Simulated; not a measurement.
# Zn15Se16, r2SCAN: a self-consistent calculation at fixed positions

Program: an electronic-structure code (development build), plane waves with its own PAW datasets. The cell is a crystal's, with a point defect. It was generated, and needn't be a real material.

## Input

Lengths are in Å, energies in eV and positions fractional. Keys for the starting density, mixing and convergence are left out.

```yaml
crystal:
  lattice:
    - [-5.69753727, 5.69753727, 5.69753727]
    - [5.69753727, -5.69753727, 5.69753727]
    - [5.69753727, 5.69753727, -5.69753727]
  atoms:
    - { symbol: Zn, position: [0.0, 0.25, 0.75] }
    - { symbol: Zn, position: [0.0, 0.5, 0.5] }
    - { symbol: Zn, position: [0.0, 0.75, 0.25] }
    - { symbol: Zn, position: [0.25, 0.0, 0.75] }
    - { symbol: Zn, position: [0.25, 0.25, 0.5] }
    - { symbol: Zn, position: [0.25, 0.5, 0.25] }
    - { symbol: Zn, position: [0.25, 0.75, 0.0] }
    - { symbol: Zn, position: [0.5, 0.0, 0.5] }
    - { symbol: Zn, position: [0.5, 0.25, 0.25] }
    - { symbol: Zn, position: [0.5, 0.5, 0.0] }
    - { symbol: Zn, position: [0.5, 0.75, 0.75] }
    - { symbol: Zn, position: [0.75, 0.0, 0.25] }
    - { symbol: Zn, position: [0.75, 0.25, 0.0] }
    - { symbol: Zn, position: [0.75, 0.5, 0.75] }
    - { symbol: Zn, position: [0.75, 0.75, 0.5] }
    - { symbol: Se, position: [0.25, 0.25, 0.25], spin: 0.5 }
    - { symbol: Se, position: [0.25, 0.5, 0.0] }
    - { symbol: Se, position: [0.25, 0.75, 0.75] }
    - { symbol: Se, position: [0.25, 0.0, 0.5] }
    - { symbol: Se, position: [0.5, 0.25, 0.0] }
    - { symbol: Se, position: [0.5, 0.5, 0.75] }
    - { symbol: Se, position: [0.5, 0.75, 0.5] }
    - { symbol: Se, position: [0.5, 0.0, 0.25] }
    - { symbol: Se, position: [0.75, 0.25, 0.75] }
    - { symbol: Se, position: [0.75, 0.5, 0.5] }
    - { symbol: Se, position: [0.75, 0.75, 0.25] }
    - { symbol: Se, position: [0.75, 0.0, 0.0], spin: 0.5 }
    - { symbol: Se, position: [0.0, 0.25, 0.5] }
    - { symbol: Se, position: [0.0, 0.5, 0.25] }
    - { symbol: Se, position: [0.0, 0.75, 0.0], spin: 0.5 }
    - { symbol: Se, position: [0.0, 0.0, 0.75], spin: 0.5 }
kpoints:
  mp_grid: { grid: [3, 3, 3], shift: [0.0, 0.0, 0.0] }
magnetization:
  spin_polarized: true
scf:
  occupations: { method: gaussian, width: 0.0136 }
hamiltonian:
  pseudopotentials: { kind: paw }
  xc: r2scan
basis:
  ecutwfc: 500
```

## Result

- Free energy: -137558.3578 eV per cell, -4437.3664 eV per atom (its zero depends on the PAW datasets)
- Energy extrapolated to zero smearing: -137558.3564 eV per cell
- Valence electrons: 436
- k-points at the start of the run: 4
- Spin: collinear

Electrons near each atom are the smooth valence density's integral over a sphere (radii in Å: Zn 1.40, Se 1.40). The spheres may overlap, only waves up to 11 Å⁻¹ are summed, and the values aren't ionic charges. The spin moments are the program's own, from other spheres that don't overlap.

| Atom | Electrons | Spin moment, μB |
|---|---|---|
| Zn 1 | 11.28 | 0.00 |
| Zn 2 | 11.29 | 0.00 |
| Zn 3 | 11.28 | 0.00 |
| Zn 4 | 11.28 | 0.00 |
| Zn 5 | 11.28 | 0.00 |
| Zn 6 | 11.28 | 0.00 |
| Zn 7 | 11.28 | 0.00 |
| Zn 8 | 11.29 | 0.00 |
| Zn 9 | 11.28 | 0.00 |
| Zn 10 | 11.29 | 0.00 |
| Zn 11 | 11.28 | 0.00 |
| Zn 12 | 11.28 | 0.00 |
| Zn 13 | 11.28 | 0.00 |
| Zn 14 | 11.28 | 0.00 |
| Zn 15 | 11.28 | 0.00 |
| Se 16 | 15.03 | 0.10 |
| Se 17 | 15.17 | 0.01 |
| Se 18 | 15.17 | 0.01 |
| Se 19 | 15.17 | 0.01 |
| Se 20 | 15.17 | 0.01 |
| Se 21 | 15.17 | 0.01 |
| Se 22 | 15.17 | 0.01 |
| Se 23 | 15.17 | 0.01 |
| Se 24 | 15.17 | 0.01 |
| Se 25 | 15.17 | 0.01 |
| Se 26 | 15.17 | 0.01 |
| Se 27 | 15.03 | 0.10 |
| Se 28 | 15.17 | 0.01 |
| Se 29 | 15.17 | 0.01 |
| Se 30 | 15.03 | 0.10 |
| Se 31 | 15.03 | 0.10 |

Long-wave Fourier components of the smooth valence density, as its integral over the cell times exp(-iG·r), in electrons:

| h k l | d, Å | Re | Im |
|---|---|---|---|
| 0 0 1 | 8.057 | -11.1 | 0.00 |
| 0 1 0 | 8.057 | -11.1 | 0.00 |
| 0 1 -1 | 8.057 | -11.1 | 0.00 |
| 1 0 0 | 8.057 | -11.1 | 0.00 |
| 1 0 -1 | 8.057 | -11.1 | 0.00 |
| 1 -1 0 | 8.057 | -11.1 | 0.00 |
| 1 1 -1 | 5.697 | -10.6 | 0.00 |
| 1 -1 1 | 5.697 | -10.6 | 0.00 |
| 1 -1 -1 | 5.697 | -10.6 | 0.00 |
| 1 0 1 | 4.652 | -10.0 | 0.06 |
| 0 1 1 | 4.652 | -10.0 | 0.06 |
| 0 1 -2 | 4.652 | -10.0 | 0.06 |
| 0 2 -1 | 4.652 | -10.0 | -0.06 |
| 1 1 0 | 4.652 | -10.0 | 0.06 |

This state isn't known to be the ground state.
